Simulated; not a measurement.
# Pb2Ti2O6, PBE +U: a self-consistent calculation at fixed positions

Program: an electronic-structure code (development build), plane waves with its own PAW datasets. The cell matches entry 2107528 of the Crystallography Open Database, at 1.047 times its volume per atom.

## Input

Lengths are in Å, energies in eV and positions fractional. Keys for the starting density, mixing and convergence are left out.

```yaml
crystal:
  lattice:
    - [4.01145497, 0.0, 4.07827363]
    - [0.0, 4.01145497, 0.0]
    - [4.01145497, 0.0, -4.07827363]
  atoms:
    - { symbol: Pb, position: [0.0, 0.0, 0.0] }
    - { symbol: Pb, position: [0.5, 0.0, 0.5] }
    - { symbol: Ti, position: [0.0115, 0.5, 0.4885] }
    - { symbol: Ti, position: [0.5115, 0.5, 0.9885] }
    - { symbol: O, position: [0.2805, 0.5, 0.2195] }
    - { symbol: O, position: [0.7805, 0.5, 0.7195] }
    - { symbol: O, position: [0.0315, 0.0, 0.4685] }
    - { symbol: O, position: [0.5315, 0.0, 0.9685] }
    - { symbol: O, position: [0.2815, 0.5, 0.7185] }
    - { symbol: O, position: [0.7815, 0.5, 0.2185] }
kpoints:
  mp_grid: { grid: [3, 5, 3], shift: [0.5, 0.0, 0.5] }
magnetization:
  spin_polarized: true
scf:
  occupations: { method: methfessel_paxton, width: 0.074 }
hamiltonian:
  pseudopotentials: { kind: paw }
  xc: pbe
  hubbard:
    projectors: all-electron-ortho-atomic
    sites: [{ species: Ti, l: d, u_eff: 5.79 }]
basis:
  ecutwfc: 420
```

## Result

- Free energy: -32215.0592 eV per cell, -3221.5059 eV per atom (its zero depends on the PAW datasets)
- Energy extrapolated to zero smearing: -32215.0592 eV per cell
- Valence electrons: 88
- k-points at the start of the run: 12
- Spin: collinear, with every site's spin moment under 0.01 μB

Electrons near each atom are the smooth valence density's integral over a sphere (radii in Å: Pb 1.40, Ti 1.40, O 0.95). The spheres may overlap, only waves up to 11 Å⁻¹ are summed, and the values aren't ionic charges.

| Atom | Electrons |
|---|---|
| Pb 1 | 11.77 |
| Pb 2 | 11.77 |
| Ti 3 | 11.47 |
| Ti 4 | 11.47 |
| O 5 | 5.69 |
| O 6 | 5.69 |
| O 7 | 5.69 |
| O 8 | 5.69 |
| O 9 | 5.69 |
| O 10 | 5.69 |

Long-wave Fourier components of the smooth valence density, as its integral over the cell times exp(-iG·r), in electrons:

| h k l | d, Å | Re | Im |
|---|---|---|---|
| 1 0 -1 | 4.078 | -7.50 | 6.53 |
| 0 1 0 | 4.011 | -8.51 | 0.00 |
| 1 0 1 | 4.011 | -8.51 | 0.00 |
| 0 0 2 | 2.860 | 19.4 | -1.34 |
| 1 1 -1 | 2.860 | 19.4 | 1.34 |
| 1 -1 -1 | 2.860 | 19.4 | 1.34 |
| 2 0 0 | 2.860 | 19.4 | 1.34 |
| 1 1 1 | 2.837 | 18.8 | 0.00 |
| 1 -1 1 | 2.837 | 18.8 | 0.00 |
| 0 1 2 | 2.329 | 20.1 | 6.85 |
| 0 1 -2 | 2.329 | 20.1 | -6.85 |
| 2 1 0 | 2.329 | 20.1 | -6.85 |
| 2 -1 0 | 2.329 | 20.1 | -6.85 |
| 2 0 -2 | 2.039 | 31.4 | -16.0 |

This state isn't known to be the ground state.
